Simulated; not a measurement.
# SiI2, PBEsol: a self-consistent calculation at fixed positions

Program: an electronic-structure code (development build), plane waves with its own PAW datasets. The cell is a known structure type with other elements put in, at an estimated volume. It was generated, and needn't be a real material.

## Input

Lengths are in Å, energies in eV and positions fractional. Keys for the starting density, mixing and convergence are left out.

```yaml
crystal:
  lattice:
    - [2.032429, 3.520266, 0.0]
    - [-2.032429, 3.520266, 0.0]
    - [0.0, 0.0, 6.682903]
  atoms:
    - { symbol: Si, position: [0.0, 0.0, 0.0] }
    - { symbol: I, position: [0.33333, 0.33334, 0.25] }
    - { symbol: I, position: [0.66667, 0.66666, 0.75] }
kpoints:
  mp_grid: { grid: [5, 5, 3], shift: [0.0, 0.0, 0.0] }
magnetization:
  spin_polarized: false
scf:
  occupations: { method: fermi_dirac, width: 0.0951 }
  lower_state_search: "off"
hamiltonian:
  pseudopotentials: { kind: paw }
  xc: pbesol
basis:
  ecutwfc: 420
```

## Result

- Free energy: -15486.3310 eV per cell, -5162.1103 eV per atom (its zero depends on the PAW datasets)
- Energy extrapolated to zero smearing: -15486.3309 eV per cell
- Valence electrons: 38
- k-points at the start of the run: 12
- Spin: not polarised

Electrons near each atom are the smooth valence density's integral over a sphere (radii in Å: Si 1.40, I 1.40). The spheres may overlap, only waves up to 11 Å⁻¹ are summed, and the values aren't ionic charges.

| Atom | Electrons |
|---|---|
| Si 1 | 2.91 |
| I 2 | 15.08 |
| I 3 | 15.08 |

Long-wave Fourier components of the smooth valence density, as its integral over the cell times exp(-iG·r), in electrons:

| h k l | d, Å | Re | Im |
|---|---|---|---|
| 0 0 1 | 6.683 | 2.99 | 0.00 |
| 0 1 0 | 3.520 | -9.97 | 0.00 |
| 1 0 0 | 3.520 | -9.97 | 0.00 |
| 1 1 0 | 3.520 | -9.97 | 0.00 |
| 0 0 2 | 3.341 | -20.7 | 0.00 |
| 0 1 1 | 3.115 | -17.0 | 0.00 |
| 0 1 -1 | 3.115 | 19.1 | 0.00 |
| 1 0 1 | 3.115 | -17.0 | 0.00 |
| 1 0 -1 | 3.115 | 19.1 | 0.00 |
| 1 1 1 | 3.115 | 19.1 | 0.00 |
| 1 1 -1 | 3.115 | -17.0 | 0.00 |
| 0 1 2 | 2.424 | 8.57 | 0.00 |
| 0 1 -2 | 2.424 | 8.64 | 0.00 |
| 1 0 2 | 2.424 | 8.57 | 0.00 |

This state isn't known to be the ground state.
